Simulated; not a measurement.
# Tm2Cl4, PBE +U: a self-consistent calculation at fixed positions

Program: an electronic-structure code (development build), plane waves with its own PAW datasets. The cell is a known structure type with other elements put in, at an estimated volume. It was generated, and needn't be a real material.

## Input

Lengths are in Å, energies in eV and positions fractional. Keys for the starting density, mixing and convergence are left out.

```yaml
crystal:
  lattice:
    - [3.33818232, 3.33818232, 0.0]
    - [-3.33818232, 3.33818232, 0.0]
    - [0.0, 0.0, 6.67636463]
  atoms:
    - { symbol: Tm, position: [0.0, 0.0, 0.0], spin: 1.0 }
    - { symbol: Tm, position: [0.5, 0.5, 0.5], spin: 1.0 }
    - { symbol: Cl, position: [0.5, 0.0, 0.25] }
    - { symbol: Cl, position: [0.0, 0.5, 0.75] }
    - { symbol: Cl, position: [0.5, 0.0, 0.75] }
    - { symbol: Cl, position: [0.0, 0.5, 0.25] }
kpoints:
  mp_grid: { grid: [4, 4, 3], shift: [0.0, 0.0, 0.5] }
magnetization:
  spin_polarized: true
scf:
  occupations: { method: fermi_dirac }
hamiltonian:
  pseudopotentials: { kind: paw }
  xc: pbe
  hubbard:
    projectors: all-electron-ortho-atomic
    sites: [{ species: Tm, l: f, u_eff: 6.49 }]
basis:
  ecutwfc: 420
```

## Result

- Free energy: -30154.0451 eV per cell, -5025.6742 eV per atom (its zero depends on the PAW datasets)
- Energy extrapolated to zero smearing: -30154.0451 eV per cell
- Valence electrons: 74
- k-points at the start of the run: 12
- Spin: collinear
- Total spin moment of the cell: about 2.0 μB

Electrons near each atom are the smooth valence density's integral over a sphere (radii in Å: Tm 1.40, Cl 1.28). The spheres may overlap, only waves up to 11 Å⁻¹ are summed, and the values aren't ionic charges. The spin moments are the program's own, from other spheres that don't overlap.

| Atom | Electrons | Spin moment, μB |
|---|---|---|
| Tm 1 | 20.88 | 1.00 |
| Tm 2 | 20.88 | 1.00 |
| Cl 3 | 6.28 | 0.00 |
| Cl 4 | 6.28 | 0.00 |
| Cl 5 | 6.28 | 0.00 |
| Cl 6 | 6.28 | 0.00 |

Long-wave Fourier components of the smooth valence density, as the integral over the cell of the density times exp(-iG·r), in electrons:

| h k l | d, Å | Re | Im |
|---|---|---|---|
| 0 1 1 | 3.855 | 35.8 | 0.00 |
| 0 1 -1 | 3.855 | 35.8 | 0.00 |
| 1 0 1 | 3.855 | 35.8 | 0.00 |
| 1 0 -1 | 3.855 | 35.8 | 0.00 |
| 1 1 0 | 3.338 | 17.3 | 0.00 |
| 1 -1 0 | 3.338 | 17.3 | 0.00 |
| 0 0 2 | 3.338 | 17.3 | 0.00 |
| 0 2 0 | 2.361 | 36.4 | 0.00 |
| 2 0 0 | 2.361 | 36.4 | 0.00 |
| 1 1 2 | 2.361 | 36.4 | 0.00 |
| 1 1 -2 | 2.361 | 36.4 | 0.00 |
| 1 -1 2 | 2.361 | 36.4 | 0.00 |
| 1 -1 -2 | 2.361 | 36.4 | 0.00 |
| 1 2 1 | 2.013 | 23.7 | 0.00 |

This state isn't known to be the ground state. An open f shell has many self-consistent states, and a run often ends in a higher one.
